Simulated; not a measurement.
# Mo2O8I2Fe2, PBE +U: a self-consistent calculation at fixed positions

Program: an electronic-structure code (development build), plane waves with its own PAW datasets. The cell is a known structure type with other elements put in, then strained and with its atoms displaced. It was generated, and needn't be a real material.

## Input

Lengths are in Å, energies in eV and positions fractional. Keys for the starting density, mixing and convergence are left out.

```yaml
crystal:
  lattice:
    - [6.985842, -0.014788, -0.007724]
    - [-0.014788, 6.967015, -0.032476]
    - [-0.00588, -0.024721, 5.299232]
  atoms:
    - { symbol: Mo, position: [0.742443, 0.255412, 0.007269] }
    - { symbol: Mo, position: [0.24429, 0.7647, 0.974022] }
    - { symbol: O, position: [0.256067, 0.965163, 0.206189] }
    - { symbol: O, position: [0.532679, 0.254146, 0.206546] }
    - { symbol: O, position: [0.241749, 0.550457, 0.201688] }
    - { symbol: O, position: [0.967615, 0.245078, 0.192272] }
    - { symbol: O, position: [0.76254, 0.031776, 0.78667] }
    - { symbol: O, position: [0.03263, 0.745073, 0.790101] }
    - { symbol: O, position: [0.747507, 0.462525, 0.790231] }
    - { symbol: O, position: [0.465232, 0.760614, 0.805208] }
    - { symbol: I, position: [0.260772, 0.263608, 0.709171] }
    - { symbol: I, position: [0.753498, 0.755918, 0.312054] }
    - { symbol: Fe, position: [0.253415, 0.248969, 0.247785] }
    - { symbol: Fe, position: [0.756184, 0.750191, 0.736153] }
kpoints:
  mp_grid: { grid: [3, 3, 4], shift: [0.5, 0.5, 0.0] }
magnetization:
  spin_polarized: true
scf:
  occupations: { method: methfessel_paxton, width: 0.082 }
hamiltonian:
  pseudopotentials: { kind: paw }
  xc: pbe
  hubbard:
    projectors: all-electron-ortho-atomic
    sites:
      - { species: Fe, l: d, u_eff: 2.19 }
      - { species: Mo, l: d, u_eff: 2.2 }
basis:
  ecutwfc: 420
```

## Result

- Free energy: -38428.8192 eV per cell, -2744.9157 eV per atom (its zero depends on the PAW datasets)
- Energy extrapolated to zero smearing: -38428.8192 eV per cell
- Valence electrons: 142
- k-points at the start of the run: 19
- Spin: collinear
- Total spin moment of the cell: about 0.0 μB

Electrons near each atom are the smooth valence density's integral over a sphere (radii in Å: Mo 1.40, O 0.95, I 1.40, Fe 1.40). The spheres may overlap, only waves up to 11 Å⁻¹ are summed, and the values aren't ionic charges. The spin moments are the program's own, from other spheres that don't overlap.

| Atom | Electrons | Spin moment, μB |
|---|---|---|
| Mo 1 | 13.42 | 0.01 |
| Mo 2 | 13.72 | 0.01 |
| O 3 | 5.67 | -0.08 |
| O 4 | 5.71 | -0.06 |
| O 5 | 5.58 | -0.08 |
| O 6 | 5.65 | -0.06 |
| O 7 | 5.60 | 0.08 |
| O 8 | 5.75 | 0.06 |
| O 9 | 5.65 | 0.05 |
| O 10 | 5.70 | 0.04 |
| I 11 | 15.18 | -0.15 |
| I 12 | 15.25 | 0.15 |
| Fe 13 | 15.57 | -3.64 |
| Fe 14 | 15.84 | 3.54 |

Long-wave Fourier components of the smooth valence density, as its integral over the cell times exp(-iG·r), in electrons:

| h k l | d, Å | Re | Im |
|---|---|---|---|
| 1 0 0 | 6.986 | -0.11 | -0.09 |
| 0 1 0 | 6.967 | 0.50 | 0.57 |
| 0 0 1 | 5.299 | 24.0 | 2.04 |
| 1 -1 0 | 4.944 | 23.6 | -2.73 |
| 1 1 0 | 4.923 | -23.6 | 3.05 |
| 0 1 -1 | 4.237 | 19.2 | -1.70 |
| 1 0 -1 | 4.226 | 15.8 | -3.63 |
| 1 0 1 | 4.217 | -15.7 | -3.02 |
| 0 1 1 | 4.199 | -18.1 | -4.34 |
| 1 -1 1 | 3.624 | -28.3 | -1.07 |
| 1 1 -1 | 3.621 | 29.5 | -2.42 |
| 1 -1 -1 | 3.606 | -28.1 | -1.04 |
| 1 1 1 | 3.592 | 26.5 | -1.55 |
| 2 0 0 | 3.493 | -65.1 | 2.69 |

This state isn't known to be the ground state.
